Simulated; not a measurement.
# IrCs2F6, r2SCAN +U with spin-orbit coupling: a self-consistent calculation at fixed positions

Program: an electronic-structure code (development build), plane waves with its own PAW datasets. The cell is a known structure type with other elements put in, at an estimated volume. It was generated, and needn't be a real material.

## Input

Lengths are in Å, energies in eV and positions fractional. Keys for the starting density, mixing and convergence are left out.

```yaml
crystal:
  lattice:
    - [0.0, 4.50628472, 4.50628472]
    - [4.50628472, 0.0, 4.50628472]
    - [4.50628472, 4.50628472, 0.0]
  atoms:
    - { symbol: Ir, position: [0.0, 0.0, 0.0] }
    - { symbol: Cs, position: [0.25, 0.25, 0.25] }
    - { symbol: Cs, position: [0.75, 0.75, 0.75] }
    - { symbol: F, position: [0.788565353, 0.211434647, 0.211434647] }
    - { symbol: F, position: [0.211434647, 0.788565353, 0.788565353] }
    - { symbol: F, position: [0.211434647, 0.788565353, 0.211434647] }
    - { symbol: F, position: [0.788565353, 0.211434647, 0.788565353] }
    - { symbol: F, position: [0.211434647, 0.211434647, 0.788565353] }
    - { symbol: F, position: [0.788565353, 0.788565353, 0.211434647] }
kpoints:
  mp_grid: { grid: [4, 4, 4], shift: [0.0, 0.0, 0.0] }
magnetization:
  noncollinear: true
  spin_orbit: true
scf:
  occupations: { method: gaussian, width: 0.0113 }
hamiltonian:
  pseudopotentials: { kind: paw_fr }
  xc: r2scan
  hubbard:
    projectors: all-electron-ortho-atomic
    sites: [{ species: Ir, l: d, u_eff: 2.4 }]
basis:
  ecutwfc: 500
```

## Result

- Free energy: -28131.2599 eV per cell, -3125.6955 eV per atom (its zero depends on the PAW datasets)
- Energy extrapolated to zero smearing: -28131.2567 eV per cell
- Valence electrons: 77
- k-points at the start of the run: 8
- Spin: spinor wavefunctions, with every site's spin moment under 0.01 μB

Electrons near each atom are the smooth valence density's integral over a sphere (radii in Å: Ir 1.40, Cs 1.40, F 0.96). The spheres may overlap, only waves up to 11 Å⁻¹ are summed, and the values aren't ionic charges.

| Atom | Electrons |
|---|---|
| Ir 1 | 16.87 |
| Cs 2 | 6.68 |
| Cs 3 | 6.68 |
| F 4 | 6.77 |
| F 5 | 6.77 |
| F 6 | 6.77 |
| F 7 | 6.77 |
| F 8 | 6.77 |
| F 9 | 6.77 |

Eigenvalues of the Hubbard occupation matrices (spin and orbital together):

- Ir 1 5d: 0.35 0.35 0.35 0.35 0.67 0.67 0.99 0.99 0.99 0.99

Long-wave Fourier components of the smooth valence density, as the integral over the cell of the density times exp(-iG·r), in electrons:

| h k l | d, Å | Re | Im |
|---|---|---|---|
| 0 0 1 | 5.203 | 23.0 | 0.00 |
| 0 1 0 | 5.203 | 23.0 | 0.00 |
| 1 0 0 | 5.203 | 23.0 | 0.00 |
| 1 1 1 | 5.203 | 23.0 | 0.00 |
| 0 1 1 | 4.506 | 16.4 | 0.00 |
| 1 0 1 | 4.506 | 16.4 | 0.00 |
| 1 1 0 | 4.506 | 16.4 | 0.00 |
| 0 1 -1 | 3.186 | 8.22 | 0.00 |
| 1 0 -1 | 3.186 | 8.22 | 0.00 |
| 1 1 2 | 3.186 | 8.22 | 0.00 |
| 1 -1 0 | 3.186 | 8.22 | 0.00 |
| 1 2 1 | 3.186 | 8.22 | 0.00 |
| 2 1 1 | 3.186 | 8.22 | 0.00 |
| 0 1 2 | 2.717 | 6.88 | 0.00 |

A later search on this cell and these settings reached a state 45 meV per atom lower, so the state above isn't the ground state.
